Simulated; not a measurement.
# W, r2SCANh: a self-consistent calculation at fixed positions

Program: an electronic-structure code (development build), plane waves with its own PAW datasets. The cell matches entry 9006490 of the Crystallography Open Database, at 1.009 times its volume per atom.

## Input

Lengths are in Å, energies in eV and positions fractional. Keys for the starting density, mixing and convergence are left out.

```yaml
crystal:
  lattice:
    - [-1.59364727, 1.59364727, 1.59364727]
    - [1.59364727, -1.59364727, 1.59364727]
    - [1.59364727, 1.59364727, -1.59364727]
  atoms:
    - { symbol: W, position: [0.0, 0.0, 0.0], spin: 1.0 }
kpoints:
  mp_grid: { grid: [5, 5, 5], shift: [0, 0, 0] }
magnetization:
  spin_polarized: true
scf:
  occupations: { method: fermi_dirac }
hamiltonian:
  pseudopotentials: { kind: paw }
  xc: r2scanh
basis:
  ecutwfc: 500
```

## Result

The hybrid ran on the mesh above. Its free energy and density were then corrected to a 8×8×8 mesh, by adding the change that an r2SCAN run showed between the two meshes.

- Free energy: -10395.6401 eV per cell, -10395.6401 eV per atom (its zero depends on the PAW datasets)
- Valence electrons: 14
- k-points at the start of the run: 10
- Spin: collinear, with every site's spin moment under 0.01 μB

Electrons near each atom are the smooth valence density's integral over a sphere (radii in Å: W 1.40). The spheres may overlap, only waves up to 11 Å⁻¹ are summed, and the values aren't ionic charges.

| Atom | Electrons |
|---|---|
| W 1 | 12.60 |

Long-wave Fourier components of the smooth valence density, as its integral over the cell times exp(-iG·r), in electrons:

| h k l | d, Å | Re | Im |
|---|---|---|---|
| 1 0 0 | 2.254 | 4.82 | 0.00 |
| 0 0 1 | 2.254 | 4.82 | 0.00 |
| 0 1 0 | 2.254 | 4.82 | 0.00 |
| 0 1 -1 | 2.254 | 4.82 | 0.00 |
| 1 0 -1 | 2.254 | 4.82 | 0.00 |
| 1 -1 0 | 2.254 | 4.82 | 0.00 |
| 1 1 -1 | 1.594 | 2.17 | 0.00 |
| 1 -1 1 | 1.594 | 2.17 | 0.00 |
| 1 -1 -1 | 1.594 | 2.17 | 0.00 |
| 1 1 0 | 1.301 | 1.05 | 0.00 |
| 0 1 1 | 1.301 | 1.05 | 0.00 |
| 0 1 -2 | 1.301 | 1.05 | 0.00 |
| 0 2 -1 | 1.301 | 1.05 | 0.00 |
| 1 0 1 | 1.301 | 1.05 | 0.00 |

This state isn't known to be the ground state.
